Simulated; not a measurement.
# LuTl3, r2SCAN: a self-consistent calculation at fixed positions

Program: an electronic-structure code (development build), plane waves with its own PAW datasets. The cell matches entry 1522815 of the Crystallography Open Database, at 0.990 times its volume per atom.

## Input

Lengths are in Å, energies in eV and positions fractional. Keys for the starting density, mixing and convergence are left out.

```yaml
crystal:
  lattice:
    - [4.623188, 0.0, 0.0]
    - [0.0, 4.623188, 0.0]
    - [0.0, 0.0, 4.623188]
  atoms:
    - { symbol: Lu, position: [0.0, 0.0, 0.0] }
    - { symbol: Tl, position: [0.0, 0.5, 0.5] }
    - { symbol: Tl, position: [0.5, 0.0, 0.5] }
    - { symbol: Tl, position: [0.5, 0.5, 0.0] }
kpoints:
  mp_grid: { grid: [4, 4, 4], shift: [0.5, 0.5, 0.5] }
magnetization:
  spin_polarized: false
scf:
  occupations: { method: fermi_dirac }
  lower_state_search: "off"
hamiltonian:
  pseudopotentials: { kind: paw }
  xc: r2scan
basis:
  ecutwfc: 500
```

## Result

- Free energy: -49119.9710 eV per cell, -12279.9927 eV per atom (its zero depends on the PAW datasets)
- Energy extrapolated to zero smearing: -49119.9254 eV per cell
- Valence electrons: 64
- k-points at the start of the run: 4
- Spin: not polarised

Electrons near each atom are the smooth valence density's integral over a sphere (radii in Å: Lu 1.40, Tl 1.40). The spheres may overlap, only waves up to 11 Å⁻¹ are summed, and the values aren't ionic charges.

| Atom | Electrons |
|---|---|
| Lu 1 | 22.77 |
| Tl 2 | 11.39 |
| Tl 3 | 11.39 |
| Tl 4 | 11.39 |

Long-wave Fourier components of the smooth valence density, as its integral over the cell times exp(-iG·r), in electrons:

| h k l | d, Å | Re | Im |
|---|---|---|---|
| 0 0 1 | 4.623 | 11.1 | 0.00 |
| 0 1 0 | 4.623 | 11.1 | 0.00 |
| 1 0 0 | 4.623 | 11.1 | 0.00 |
| 0 1 1 | 3.269 | 10.3 | 0.00 |
| 0 1 -1 | 3.269 | 10.3 | 0.00 |
| 1 0 1 | 3.269 | 10.3 | 0.00 |
| 1 0 -1 | 3.269 | 10.3 | 0.00 |
| 1 1 0 | 3.269 | 10.3 | 0.00 |
| 1 -1 0 | 3.269 | 10.3 | 0.00 |
| 1 1 1 | 2.669 | 33.9 | 0.00 |
| 1 1 -1 | 2.669 | 33.9 | 0.00 |
| 1 -1 1 | 2.669 | 33.9 | 0.00 |
| 1 -1 -1 | 2.669 | 33.9 | 0.00 |
| 0 0 2 | 2.312 | 29.0 | 0.00 |

This state isn't known to be the ground state.
